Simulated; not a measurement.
# MgSnF6, PBE: a self-consistent calculation at fixed positions

Program: an electronic-structure code (development build), plane waves with its own PAW datasets. The cell is a known structure type with other elements put in, then strained and with its atoms displaced. It was generated, and needn't be a real material.

## Input

Lengths are in Å, energies in eV and positions fractional. Keys for the starting density, mixing and convergence are left out.

```yaml
crystal:
  lattice:
    - [2.549799, 4.444892, -0.004689]
    - [-2.637712, 4.495648, 0.028472]
    - [-2.6378, 1.527635, 4.58738]
  atoms:
    - { symbol: Mg, position: [0.030456, 0.917566, 0.998067] }
    - { symbol: Sn, position: [0.435359, 0.038482, 0.478154] }
    - { symbol: F, position: [0.263766, 0.778684, 0.755135] }
    - { symbol: F, position: [0.821738, 0.509953, 0.726563] }
    - { symbol: F, position: [0.650537, 0.13295, 0.724419] }
    - { symbol: F, position: [0.7443, 0.205998, 0.209062] }
    - { symbol: F, position: [0.113689, 0.456425, 0.225339] }
    - { symbol: F, position: [0.458188, 0.844878, 0.304877] }
kpoints:
  mp_grid: { grid: [4, 5, 4], shift: [0.0, 0.0, 0.5] }
magnetization:
  spin_polarized: false
scf:
  occupations: { method: fermi_dirac, width: 0.0133 }
  lower_state_search: "off"
hamiltonian:
  pseudopotentials: { kind: paw }
  xc: pbe
basis:
  ecutwfc: 420
```

## Result

- Free energy: -12799.2986 eV per cell, -1599.9123 eV per atom (its zero depends on the PAW datasets)
- Energy extrapolated to zero smearing: -12799.2986 eV per cell
- Valence electrons: 66
- k-points at the start of the run: 40
- Spin: not polarised

Electrons near each atom are the smooth valence density's integral over a sphere (radii in Å: Mg 1.40, Sn 1.40, F 0.96). The spheres may overlap, only waves up to 11 Å⁻¹ are summed, and the values aren't ionic charges.

| Atom | Electrons |
|---|---|
| Mg 1 | 9.57 |
| Sn 2 | 13.94 |
| F 3 | 6.74 |
| F 4 | 6.72 |
| F 5 | 6.73 |
| F 6 | 6.66 |
| F 7 | 6.93 |
| F 8 | 6.94 |

Long-wave Fourier components of the smooth valence density, as its integral over the cell times exp(-iG·r), in electrons:

| h k l | d, Å | Re | Im |
|---|---|---|---|
| 0 0 1 | 4.566 | -3.43 | -0.69 |
| 0 1 1 | 4.314 | -9.25 | 2.31 |
| 1 1 0 | 4.243 | 0.30 | -1.38 |
| 1 0 0 | 4.221 | -4.39 | -0.15 |
| 1 1 1 | 3.752 | 17.7 | 13.7 |
| 0 1 0 | 3.752 | 14.0 | 0.89 |
| 1 0 -1 | 3.745 | 22.9 | 0.76 |
| 0 1 2 | 2.749 | 8.14 | 7.57 |
| 1 1 -1 | 2.712 | 15.3 | -0.50 |
| 1 0 1 | 2.703 | 12.1 | 2.20 |
| 1 2 1 | 2.606 | -9.12 | 3.57 |
| 1 -1 -1 | 2.593 | -1.24 | 0.30 |
| 2 1 0 | 2.562 | 5.69 | 8.21 |
| 1 0 -2 | 2.342 | -3.76 | -1.72 |

This state isn't known to be the ground state.
